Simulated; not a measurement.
# Si2Al3Tb2, a composed functional: a self-consistent calculation at fixed positions

Program: an electronic-structure code (development build), plane waves with its own PAW datasets. The cell is a slab in vacuum. It was generated, and needn't be a real material.

## Input

Lengths are in Å, energies in eV and positions fractional. Keys for the starting density, mixing and convergence are left out.

```yaml
crystal:
  lattice:
    - [5.291551, 0.0, 0.0]
    - [1.136025, 6.283858, 0.0]
    - [0.0, 0.0, 19.61240812]
  atoms:
    - { symbol: Si, position: [0.083832, 0.351349, 0.4573698] }
    - { symbol: Si, position: [0.839244, 0.65366, 0.4333991] }
    - { symbol: Al, position: [0.535499, 0.937629, 0.49902969] }
    - { symbol: Al, position: [0.124709, 0.192214, 0.56651813] }
    - { symbol: Tb, position: [0.957301, 0.729546, 0.5666009] }
    - { symbol: Tb, position: [0.681281, 0.339852, 0.50365036] }
    - { symbol: Al, position: [0.959985, 0.007559, 0.44721391] }
kpoints:
  mp_grid: { grid: [4, 3, 1], shift: [0.0, 0.5, 0.0] }
magnetization:
  spin_polarized: false
scf:
  occupations: { method: gaussian, width: 0.1127 }
  lower_state_search: standard
hamiltonian:
  pseudopotentials: { kind: paw }
  xc: { exchange: r2scan, correlation: pbesol }
efield:
  axis: 3
  dipole_correction: true
basis:
  ecutwfc: 500
```

## Result

- Free energy: -22830.3238 eV per cell, -3261.4748 eV per atom (its zero depends on the PAW datasets)
- Energy extrapolated to zero smearing: -22830.3031 eV per cell
- Valence electrons: 55
- k-points at the start of the run: 7
- Spin: not polarised

Electrons near each atom are the smooth valence density's integral over a sphere (radii in Å: Si 1.40, Al 1.40, Tb 1.40). The spheres may overlap, only waves up to 11 Å⁻¹ are summed, and the values aren't ionic charges.

| Atom | Electrons |
|---|---|
| Si 1 | 3.88 |
| Si 2 | 3.60 |
| Al 3 | 2.12 |
| Al 4 | 2.14 |
| Tb 5 | 16.85 |
| Tb 6 | 17.21 |
| Al 7 | 2.28 |

Long-wave Fourier components of the smooth valence density, as its integral over the cell times exp(-iG·r), in electrons:

| h k l | d, Å | Re | Im |
|---|---|---|---|
| 0 0 1 | 19.612 | -51.4 | 5.56 |
| 0 0 2 | 9.806 | 41.7 | -9.84 |
| 0 0 3 | 6.537 | -29.1 | 12.0 |
| 0 1 0 | 6.284 | -9.69 | 0.90 |
| 0 1 1 | 5.984 | 4.48 | 0.20 |
| 0 1 -1 | 5.984 | 14.3 | 0.45 |
| 0 1 2 | 5.291 | 0.35 | -3.39 |
| 0 1 -2 | 5.291 | -17.5 | -4.04 |
| 1 0 0 | 5.207 | 13.5 | 19.0 |
| 1 0 1 | 5.033 | -12.4 | -13.6 |
| 1 0 -1 | 5.033 | -10.8 | -23.1 |
| 0 0 4 | 4.903 | 16.9 | -12.0 |
| 1 0 2 | 4.599 | 8.22 | 8.25 |
| 1 0 -2 | 4.599 | 4.99 | 24.9 |

This state isn't known to be the ground state.
